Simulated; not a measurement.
# Y2Ag2N4, r2SCAN: a self-consistent calculation at fixed positions

Program: an electronic-structure code (development build), plane waves with its own PAW datasets. The cell is a known structure type with other elements put in, at an estimated volume. It was generated, and needn't be a real material.

## Input

Lengths are in Å, energies in eV and positions fractional. Keys for the starting density, mixing and convergence are left out.

```yaml
crystal:
  lattice:
    - [3.570014, 0.0, 0.0]
    - [-1.785007, 3.091726, 0.0]
    - [0.0, 0.0, 12.627542]
  atoms:
    - { symbol: "Y", position: [0.0, 0.0, 0.0] }
    - { symbol: "Y", position: [0.0, 0.0, 0.5] }
    - { symbol: Ag, position: [0.3333, 0.6667, 0.25] }
    - { symbol: Ag, position: [0.6666, 0.3333, 0.75] }
    - { symbol: "N", position: [0.3333, 0.6667, 0.0834] }
    - { symbol: "N", position: [0.6666, 0.3333, 0.5834] }
    - { symbol: "N", position: [0.3333, 0.6667, 0.4166] }
    - { symbol: "N", position: [0.6667, 0.3334, 0.9166] }
kpoints:
  mp_grid: { grid: [6, 6, 2], shift: [0.0, 0.0, 0.5] }
magnetization:
  spin_polarized: false
scf:
  occupations: { method: methfessel_paxton, width: 0.0489 }
  lower_state_search: "off"
hamiltonian:
  pseudopotentials: { kind: paw }
  xc: r2scan
basis:
  ecutwfc: 500
```

## Result

- Free energy: -24466.1013 eV per cell, -3058.2627 eV per atom (its zero depends on the PAW datasets)
- Energy extrapolated to zero smearing: -24466.1010 eV per cell
- Valence electrons: 80
- k-points at the start of the run: 36
- Spin: not polarised

Electrons near each atom are the smooth valence density's integral over a sphere (radii in Å: Y 1.40, Ag 1.40, N 1.02). The spheres may overlap, only waves up to 11 Å⁻¹ are summed, and the values aren't ionic charges.

| Atom | Electrons |
|---|---|
| Y 1 | 9.13 |
| Y 2 | 9.13 |
| Ag 3 | 18.04 |
| Ag 4 | 18.04 |
| N 5 | 4.73 |
| N 6 | 4.73 |
| N 7 | 4.73 |
| N 8 | 4.73 |

Long-wave Fourier components of the smooth valence density, as its integral over the cell times exp(-iG·r), in electrons:

| h k l | d, Å | Re | Im |
|---|---|---|---|
| 0 0 2 | 6.314 | -6.95 | 0.00 |
| 0 0 4 | 3.157 | 30.3 | 0.00 |
| 0 1 0 | 3.092 | -9.06 | 0.00 |
| 1 0 0 | 3.092 | -9.06 | -0.01 |
| 1 -1 0 | 3.092 | -9.06 | -0.01 |
| 0 1 1 | 3.003 | 27.7 | 0.00 |
| 0 1 -1 | 3.003 | -27.7 | 0.00 |
| 1 0 1 | 3.003 | -27.7 | -0.01 |
| 1 0 -1 | 3.003 | 27.7 | 0.01 |
| 1 -1 1 | 3.003 | 27.7 | 0.01 |
| 1 -1 -1 | 3.003 | -27.7 | -0.01 |
| 0 1 2 | 2.777 | 18.3 | 0.00 |
| 0 1 -2 | 2.777 | 18.3 | 0.00 |
| 1 0 2 | 2.777 | 18.3 | 0.00 |

This state isn't known to be the ground state.
